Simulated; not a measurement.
# O4I2Sb2Hg2, PBEsol: a self-consistent calculation at fixed positions

Program: an electronic-structure code (development build), plane waves with its own PAW datasets. The cell is a known structure type with other elements put in, then strained and with its atoms displaced. It was generated, and needn't be a real material.

## Input

Lengths are in Å, energies in eV and positions fractional. Keys for the starting density, mixing and convergence are left out.

```yaml
crystal:
  lattice:
    - [5.881972, 0.005232, 0.084373]
    - [2.934922, -6.52422, -0.103044]
    - [-0.081193, -0.120581, -5.665667]
  atoms:
    - { symbol: O, position: [0.244784, 0.996578, 0.00306] }
    - { symbol: O, position: [0.728381, 0.990921, 0.497098] }
    - { symbol: O, position: [0.734403, 0.999338, 0.994367] }
    - { symbol: O, position: [0.271831, 0.99421, 0.510042] }
    - { symbol: I, position: [0.738789, 0.514943, 0.765679] }
    - { symbol: I, position: [0.260811, 0.487686, 0.25244] }
    - { symbol: Sb, position: [0.061152, 0.863448, 0.759033] }
    - { symbol: Sb, position: [0.930859, 0.137186, 0.242267] }
    - { symbol: Hg, position: [0.399351, 0.200387, 0.741893] }
    - { symbol: Hg, position: [0.598192, 0.793939, 0.259784] }
kpoints:
  mp_grid: { grid: [4, 3, 3], shift: [0.0, 0.5, 0.0] }
magnetization:
  spin_polarized: false
scf:
  occupations: { method: fermi_dirac }
  lower_state_search: "off"
hamiltonian:
  pseudopotentials: { kind: paw }
  xc: pbesol
basis:
  ecutwfc: 420
```

## Result

- Free energy: -57255.3127 eV per cell, -5725.5313 eV per atom (its zero depends on the PAW datasets)
- Energy extrapolated to zero smearing: -57255.2969 eV per cell
- Valence electrons: 128
- k-points at the start of the run: 19
- Spin: not polarised

Electrons near each atom are the smooth valence density's integral over a sphere (radii in Å: O 0.95, I 1.40, Sb 1.40, Hg 1.40). The spheres may overlap, only waves up to 11 Å⁻¹ are summed, and the values aren't ionic charges.

| Atom | Electrons |
|---|---|
| O 1 | 5.54 |
| O 2 | 5.51 |
| O 3 | 5.52 |
| O 4 | 5.50 |
| I 5 | 15.02 |
| I 6 | 15.02 |
| Sb 7 | 12.88 |
| Sb 8 | 12.82 |
| Hg 9 | 18.36 |
| Hg 10 | 18.35 |

Long-wave Fourier components of the smooth valence density, as its integral over the cell times exp(-iG·r), in electrons:

| h k l | d, Å | Re | Im |
|---|---|---|---|
| 0 1 0 | 6.522 | 19.9 | 1.08 |
| 0 0 1 | 5.660 | 0.55 | 0.29 |
| 1 0 0 | 5.362 | -9.03 | 0.31 |
| 1 1 0 | 5.359 | -7.41 | -0.26 |
| 0 1 1 | 4.370 | 10.0 | 0.64 |
| 0 1 -1 | 4.186 | -11.4 | -1.26 |
| 1 0 -1 | 3.981 | 1.87 | 1.01 |
| 1 1 -1 | 3.907 | 6.14 | -0.28 |
| 1 1 1 | 3.876 | 0.88 | -2.05 |
| 1 0 1 | 3.810 | 4.84 | 1.51 |
| 1 -1 0 | 3.498 | 16.6 | 0.11 |
| 1 2 0 | 3.495 | 15.3 | 0.35 |
| 0 2 0 | 3.261 | 14.8 | -0.02 |
| 1 -1 -1 | 3.047 | -60.4 | -1.76 |

This state isn't known to be the ground state.
